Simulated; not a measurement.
# Lu6Sb2Ta, r2SCANh: a self-consistent calculation at fixed positions

Program: an electronic-structure code (development build), plane waves with its own PAW datasets. The cell is a known structure type with other elements put in, at an estimated volume. It was generated, and needn't be a real material.

## Input

Lengths are in Å, energies in eV and positions fractional. Keys for the starting density, mixing and convergence are left out.

```yaml
crystal:
  lattice:
    - [8.074064, 0.0, 0.0]
    - [-4.037032, 6.992347, 0.0]
    - [0.0, 0.0, 4.158966]
  atoms:
    - { symbol: Lu, position: [0.608, 0.0, 0.5] }
    - { symbol: Lu, position: [0.392, 0.392, 0.5] }
    - { symbol: Lu, position: [0.0, 0.608, 0.5] }
    - { symbol: Sb, position: [0.3333, 0.6667, 0.0] }
    - { symbol: Sb, position: [0.6667, 0.3333, 0.0] }
    - { symbol: Lu, position: [0.236, 0.0, 0.0] }
    - { symbol: Lu, position: [0.764, 0.764, 0.0] }
    - { symbol: Lu, position: [0.0, 0.236, 0.0] }
    - { symbol: Ta, position: [0.0, 0.0, 0.5] }
kpoints:
  mp_grid: { grid: [2, 2, 3], shift: [0, 0, 0] }
magnetization:
  spin_polarized: false
scf:
  occupations: { method: cold, width: 0.0208 }
hamiltonian:
  pseudopotentials: { kind: paw }
  xc: r2scanh
basis:
  ecutwfc: 500
```

## Result

The hybrid ran on the mesh above. Its free energy and density were then corrected to a 3×3×4 mesh, by adding the change that an r2SCAN run showed between the two meshes.

- Free energy: -111396.3529 eV per cell, -12377.3725 eV per atom (its zero depends on the PAW datasets)
- Valence electrons: 193
- k-points at the start of the run: 6
- Spin: not polarised

Electrons near each atom are the smooth valence density's integral over a sphere (radii in Å: Lu 1.40, Sb 1.40, Ta 1.40). The spheres may overlap, only waves up to 11 Å⁻¹ are summed, and the values aren't ionic charges.

| Atom | Electrons |
|---|---|
| Lu 1 | 22.76 |
| Lu 2 | 22.76 |
| Lu 3 | 22.76 |
| Sb 4 | 13.31 |
| Sb 5 | 13.31 |
| Lu 6 | 23.00 |
| Lu 7 | 23.01 |
| Lu 8 | 23.00 |
| Ta 9 | 11.42 |

Long-wave Fourier components of the smooth valence density, as its integral over the cell times exp(-iG·r), in electrons:

| h k l | d, Å | Re | Im |
|---|---|---|---|
| 0 1 0 | 6.992 | 12.4 | 0.00 |
| 1 0 0 | 6.992 | 12.4 | 0.00 |
| 1 -1 0 | 6.992 | 12.4 | 0.00 |
| 0 0 1 | 4.159 | 13.3 | 0.00 |
| 1 1 0 | 4.037 | -11.8 | 8.16 |
| 1 -2 0 | 4.037 | -11.9 | 8.15 |
| 2 -1 0 | 4.037 | -11.9 | -8.15 |
| 0 1 1 | 3.575 | 14.5 | 0.01 |
| 0 1 -1 | 3.575 | 14.5 | 0.01 |
| 1 0 1 | 3.575 | 14.5 | 0.01 |
| 1 0 -1 | 3.575 | 14.5 | 0.01 |
| 1 -1 1 | 3.575 | 14.5 | 0.00 |
| 1 -1 -1 | 3.575 | 14.5 | 0.00 |
| 0 2 0 | 3.496 | 5.89 | 0.01 |

This state isn't known to be the ground state.
